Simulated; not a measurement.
# Ta, r2SCAN: a self-consistent calculation at fixed positions

Program: an electronic-structure code (development build), plane waves with its own PAW datasets. The system is an isolated atom, molecule or cluster in a periodic box.

## Input

Lengths are in Å, energies in eV and positions fractional. Keys for the starting density, mixing and convergence are left out.

```yaml
crystal:
  lattice:
    - [7.528566, 0.0, 0.0]
    - [0.0, 8.181727, 0.0]
    - [0.0, 0.0, 8.210183]
  atoms:
    - { symbol: Ta, position: [0.5, 0.5, 0.5], spin: 3.0 }
kpoints:
  mp_grid: { grid: [1, 1, 1], shift: [0.0, 0.0, 0.0] }
magnetization:
  spin_polarized: true
scf:
  occupations: { method: gaussian, width: 0.1218 }
hamiltonian:
  pseudopotentials: { kind: paw }
  xc: r2scan
basis:
  ecutwfc: 500
```

## Result

- Free energy: -9936.4743 eV per cell, -9936.4743 eV per atom (its zero depends on the PAW datasets)
- Energy extrapolated to zero smearing: -9936.4743 eV per cell
- Valence electrons: 13
- k-points at the start of the run: 1 (the crystal's symmetry wasn't imposed)
- Spin: collinear
- Total spin moment of the cell: about 3.0 μB

Electrons near each atom are the smooth valence density's integral over a sphere (radii in Å: Ta 1.40). The spheres may overlap, only waves up to 11 Å⁻¹ are summed, and the values aren't ionic charges. The spin moments are the program's own, from other spheres that don't overlap.

| Atom | Electrons | Spin moment, μB |
|---|---|---|
| Ta 1 | 10.72 | 3.02 |

Long-wave Fourier components of the smooth valence density, as its integral over the cell times exp(-iG·r), in electrons:

| h k l | d, Å | Re | Im |
|---|---|---|---|
| 0 0 1 | 8.210 | -11.6 | 0.00 |
| 0 1 0 | 8.182 | -11.6 | 0.00 |
| 1 0 0 | 7.529 | -11.3 | 0.00 |
| 0 1 1 | 5.795 | 10.4 | 0.00 |
| 0 1 -1 | 5.795 | 10.4 | 0.00 |
| 1 0 1 | 5.549 | 10.2 | 0.00 |
| 1 0 -1 | 5.549 | 10.2 | 0.00 |
| 1 1 0 | 5.540 | 10.2 | 0.00 |
| 1 -1 0 | 5.540 | 10.2 | 0.00 |
| 1 1 1 | 4.592 | -9.25 | 0.00 |
| 1 1 -1 | 4.592 | -9.28 | 0.00 |
| 1 -1 1 | 4.592 | -9.23 | 0.00 |
| 1 -1 -1 | 4.592 | -9.25 | 0.00 |
| 0 0 2 | 4.105 | 8.66 | 0.00 |

This state isn't known to be the ground state.
